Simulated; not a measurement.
# SbLiSe4Zn, r2SCAN: a self-consistent calculation at fixed positions

Program: an electronic-structure code (development build), plane waves with its own PAW datasets. The cell is a known structure type with other elements put in, then strained and with its atoms displaced. It was generated, and needn't be a real material.

## Input

Lengths are in Å, energies in eV and positions fractional. Keys for the starting density, mixing and convergence are left out.

```yaml
crystal:
  lattice:
    - [-0.01878, 6.128688, -0.064814]
    - [6.098597, -0.01878, 0.06428]
    - [2.989979, 3.105299, -4.745262]
  atoms:
    - { symbol: Sb, position: [0.745676, 0.260463, 0.493253] }
    - { symbol: Li, position: [0.470032, 0.468609, 0.061116] }
    - { symbol: Se, position: [0.345963, 0.94431, 0.758723] }
    - { symbol: Se, position: [0.081185, 0.150436, 0.18323] }
    - { symbol: Se, position: [0.883305, 0.31519, 0.726477] }
    - { symbol: Se, position: [0.633747, 0.544865, 0.301145] }
    - { symbol: Zn, position: [0.013363, 0.022623, 0.000579] }
kpoints:
  mp_grid: { grid: [4, 4, 4], shift: [0.5, 0.0, 0.0] }
magnetization:
  spin_polarized: false
scf:
  occupations: { method: gaussian, width: 0.1877 }
  lower_state_search: "off"
hamiltonian:
  pseudopotentials: { kind: paw }
  xc: r2scan
basis:
  ecutwfc: 500
```

## Result

- Free energy: -31938.3614 eV per cell, -4562.6231 eV per atom (its zero depends on the PAW datasets)
- Energy extrapolated to zero smearing: -31938.3614 eV per cell
- Valence electrons: 94
- k-points at the start of the run: 32
- Spin: not polarised

Electrons near each atom are the smooth valence density's integral over a sphere (radii in Å: Sb 1.40, Li 1.40, Se 1.40, Zn 1.40). The spheres may overlap, only waves up to 11 Å⁻¹ are summed, and the values aren't ionic charges.

| Atom | Electrons |
|---|---|
| Sb 1 | 14.20 |
| Li 2 | 2.56 |
| Se 3 | 15.49 |
| Se 4 | 15.78 |
| Se 5 | 15.44 |
| Se 6 | 15.78 |
| Zn 7 | 12.59 |

Long-wave Fourier components of the smooth valence density, as its integral over the cell times exp(-iG·r), in electrons:

| h k l | d, Å | Re | Im |
|---|---|---|---|
| 1 0 1 | 5.197 | 20.7 | -20.4 |
| 0 1 0 | 5.179 | 9.50 | -29.2 |
| 1 0 0 | 5.098 | 12.9 | 12.0 |
| 0 1 1 | 5.081 | 18.4 | 19.9 |
| 0 0 1 | 4.743 | 0.50 | 0.33 |
| 1 -1 0 | 4.335 | 1.24 | -4.13 |
| 1 1 1 | 4.310 | 0.45 | -8.65 |
| 1 -1 1 | 3.248 | 22.3 | -34.6 |
| 1 1 2 | 3.190 | 9.60 | 35.4 |
| 1 1 0 | 3.190 | 26.5 | -45.0 |
| 1 -1 -1 | 3.153 | 21.1 | 42.4 |
| 2 0 1 | 3.064 | -19.0 | -8.99 |
| 0 2 1 | 3.049 | -14.2 | -11.2 |
| 1 0 2 | 2.835 | -1.93 | -6.52 |

This state isn't known to be the ground state.
